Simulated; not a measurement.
# GdBi2O4I, PBE: a self-consistent calculation at fixed positions

Program: an electronic-structure code (development build), plane waves with its own PAW datasets. The cell is strained, with displaced atoms. It was generated, and needn't be a real material.

## Input

Lengths are in Å, energies in eV and positions fractional. Keys for the starting density, mixing and convergence are left out.

```yaml
crystal:
  lattice:
    - [3.946477, 0.01843, -0.069681]
    - [0.01843, 3.939743, 0.009343]
    - [-0.17001, 0.022796, 9.413577]
  atoms:
    - { symbol: Gd, position: [0.020052, 0.992028, 0.953486] }
    - { symbol: Bi, position: [0.431236, 0.440895, 0.704332] }
    - { symbol: Bi, position: [0.535876, 0.417732, 0.225229] }
    - { symbol: O, position: [0.549608, 0.978933, 0.855434] }
    - { symbol: O, position: [0.987862, 0.470693, 0.856423] }
    - { symbol: O, position: [0.494534, 0.91577, 0.116932] }
    - { symbol: O, position: [0.989612, 0.563715, 0.149595] }
    - { symbol: I, position: [0.945506, 0.062246, 0.520744] }
kpoints:
  mp_grid: { grid: [5, 5, 2], shift: [0.5, 0.0, 0.5] }
magnetization:
  spin_polarized: false
scf:
  occupations: { method: fermi_dirac }
  lower_state_search: "off"
hamiltonian:
  pseudopotentials: { kind: paw }
  xc: pbe
basis:
  ecutwfc: 420
```

## Result

- Free energy: -43902.4620 eV per cell, -5487.8077 eV per atom (its zero depends on the PAW datasets)
- Energy extrapolated to zero smearing: -43902.0952 eV per cell
- Valence electrons: 89
- k-points at the start of the run: 25
- Spin: not polarised

Electrons near each atom are the smooth valence density's integral over a sphere (radii in Å: Gd 1.40, Bi 1.40, O 0.95, I 1.40). The spheres may overlap, only waves up to 11 Å⁻¹ are summed, and the values aren't ionic charges.

| Atom | Electrons |
|---|---|
| Gd 1 | 16.19 |
| Bi 2 | 12.65 |
| Bi 3 | 12.90 |
| O 4 | 5.69 |
| O 5 | 5.70 |
| O 6 | 5.65 |
| O 7 | 5.67 |
| I 8 | 15.17 |

Long-wave Fourier components of the smooth valence density, as its integral over the cell times exp(-iG·r), in electrons:

| h k l | d, Å | Re | Im |
|---|---|---|---|
| 0 0 1 | 9.409 | 13.6 | 7.02 |
| 0 0 2 | 4.705 | 1.11 | -5.16 |
| 1 0 0 | 3.944 | 5.90 | 2.71 |
| 0 1 0 | 3.940 | 6.07 | -8.17 |
| 1 0 -1 | 3.685 | -3.26 | -8.04 |
| 0 1 1 | 3.640 | 5.22 | 13.7 |
| 0 1 -1 | 3.627 | 0.15 | 2.68 |
| 1 0 1 | 3.592 | 5.34 | 2.54 |
| 0 0 3 | 3.136 | -15.7 | 13.2 |
| 1 0 -2 | 3.077 | 31.3 | -7.30 |
| 0 1 2 | 3.028 | 32.6 | 12.1 |
| 0 1 -2 | 3.013 | 32.0 | -6.96 |
| 1 0 2 | 2.971 | 28.0 | 12.5 |
| 1 1 0 | 2.801 | 15.2 | 4.90 |

This state isn't known to be the ground state.
